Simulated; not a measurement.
# Bi2O2I2, r2SCAN: a self-consistent calculation at fixed positions

Program: an electronic-structure code (development build), plane waves with its own PAW datasets. The cell is strained, with displaced atoms. It was generated, and needn't be a real material.

## Input

Lengths are in Å, energies in eV and positions fractional. Keys for the starting density, mixing and convergence are left out.

```yaml
crystal:
  lattice:
    - [4.0583, 0.018946, 0.016851]
    - [0.018946, 4.079728, 0.017182]
    - [0.038409, 0.039162, 9.143278]
  atoms:
    - { symbol: Bi, position: [0.049903, 0.549884, 0.132978] }
    - { symbol: Bi, position: [0.523338, 0.99558, 0.857181] }
    - { symbol: O, position: [0.008085, 0.032412, 0.007109] }
    - { symbol: O, position: [0.528776, 0.48129, 0.998844] }
    - { symbol: I, position: [0.969152, 0.420173, 0.671702] }
    - { symbol: I, position: [0.525437, 0.043815, 0.322069] }
kpoints:
  mp_grid: { grid: [5, 5, 2], shift: [0.0, 0.0, 0.5] }
magnetization:
  spin_polarized: false
scf:
  occupations: { method: fermi_dirac }
  lower_state_search: "off"
hamiltonian:
  pseudopotentials: { kind: paw }
  xc: r2scan
basis:
  ecutwfc: 500
```

## Result

- Free energy: -41015.8781 eV per cell, -6835.9797 eV per atom (its zero depends on the PAW datasets)
- Energy extrapolated to zero smearing: -41015.8781 eV per cell
- Valence electrons: 76
- k-points at the start of the run: 25
- Spin: not polarised

Electrons near each atom are the smooth valence density's integral over a sphere (radii in Å: Bi 1.40, O 0.95, I 1.40). The spheres may overlap, only waves up to 11 Å⁻¹ are summed, and the values aren't ionic charges.

| Atom | Electrons |
|---|---|
| Bi 1 | 12.56 |
| Bi 2 | 12.52 |
| O 3 | 5.63 |
| O 4 | 5.62 |
| I 5 | 15.13 |
| I 6 | 15.13 |

Long-wave Fourier components of the smooth valence density, as its integral over the cell times exp(-iG·r), in electrons:

| h k l | d, Å | Re | Im |
|---|---|---|---|
| 0 0 1 | 9.143 | 14.9 | 0.00 |
| 0 0 2 | 4.571 | -8.39 | -1.19 |
| 0 1 0 | 4.080 | 1.52 | -7.76 |
| 1 0 0 | 4.058 | -0.40 | 3.46 |
| 0 1 1 | 3.737 | 3.75 | -1.12 |
| 1 0 1 | 3.721 | -3.67 | 4.30 |
| 0 1 -1 | 3.714 | -4.35 | 10.3 |
| 1 0 -1 | 3.698 | 3.46 | -8.96 |
| 0 1 2 | 3.057 | -1.99 | 32.9 |
| 0 0 3 | 3.048 | 15.6 | -0.60 |
| 1 0 2 | 3.047 | -1.50 | -33.5 |
| 0 1 -2 | 3.031 | -2.36 | -27.2 |
| 1 0 -2 | 3.022 | 4.85 | 30.2 |
| 1 1 0 | 2.890 | -21.3 | 1.72 |

This state isn't known to be the ground state.
